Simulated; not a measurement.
# AlNSc3, a composed functional: a self-consistent calculation at fixed positions

Program: an electronic-structure code (development build), plane waves with its own PAW datasets. The cell is a known structure type with other elements put in, at an estimated volume. It was generated, and needn't be a real material.

## Input

Lengths are in Å, energies in eV and positions fractional. Keys for the starting density, mixing and convergence are left out.

```yaml
crystal:
  lattice:
    - [4.315897, 0.0, 0.0]
    - [0.0, 4.315897, 0.0]
    - [0.0, 0.0, 4.315897]
  atoms:
    - { symbol: Al, position: [0.0, 0.0, 0.0] }
    - { symbol: "N", position: [0.5, 0.5, 0.5] }
    - { symbol: Sc, position: [0.5, 0.5, 0.0] }
    - { symbol: Sc, position: [0.0, 0.5, 0.5] }
    - { symbol: Sc, position: [0.5, 0.0, 0.5] }
kpoints:
  mp_grid: { grid: [3, 3, 3], shift: [0, 0, 0] }
magnetization:
  spin_polarized: false
scf:
  occupations: { method: fermi_dirac }
hamiltonian:
  pseudopotentials: { kind: paw }
  xc: { preset: r2scan0, exx: 0.392 }
basis:
  ecutwfc: 500
```

## Result

The hybrid ran on the mesh above. Its free energy and density were then corrected to a 4×4×4 mesh, by adding the change that an r2SCAN run showed between the two meshes.

- Free energy: -7348.9484 eV per cell, -1469.7897 eV per atom (its zero depends on the PAW datasets)
- Valence electrons: 41
- k-points at the start of the run: 4
- Spin: not polarised

Electrons near each atom are the smooth valence density's integral over a sphere (radii in Å: Al 1.40, N 1.02, Sc 1.40). The spheres may overlap, only waves up to 11 Å⁻¹ are summed, and the values aren't ionic charges.

| Atom | Electrons |
|---|---|
| Al 1 | 2.18 |
| N 2 | 5.12 |
| Sc 3 | 9.76 |
| Sc 4 | 9.76 |
| Sc 5 | 9.76 |

Long-wave Fourier components of the smooth valence density, as its integral over the cell times exp(-iG·r), in electrons:

| h k l | d, Å | Re | Im |
|---|---|---|---|
| 0 0 1 | 4.316 | -10.8 | 0.00 |
| 0 1 0 | 4.316 | -10.8 | 0.00 |
| 1 0 0 | 4.316 | -10.8 | 0.00 |
| 0 1 1 | 3.052 | -2.23 | 0.00 |
| 0 1 -1 | 3.052 | -2.23 | 0.00 |
| 1 0 1 | 3.052 | -2.23 | 0.00 |
| 1 0 -1 | 3.052 | -2.23 | 0.00 |
| 1 1 0 | 3.052 | -2.23 | 0.00 |
| 1 -1 0 | 3.052 | -2.23 | 0.00 |
| 1 1 1 | 2.492 | 12.8 | 0.00 |
| 1 1 -1 | 2.492 | 12.8 | 0.00 |
| 1 -1 1 | 2.492 | 12.8 | 0.00 |
| 1 -1 -1 | 2.492 | 12.8 | 0.00 |
| 0 0 2 | 2.158 | 15.8 | 0.00 |

This state isn't known to be the ground state.
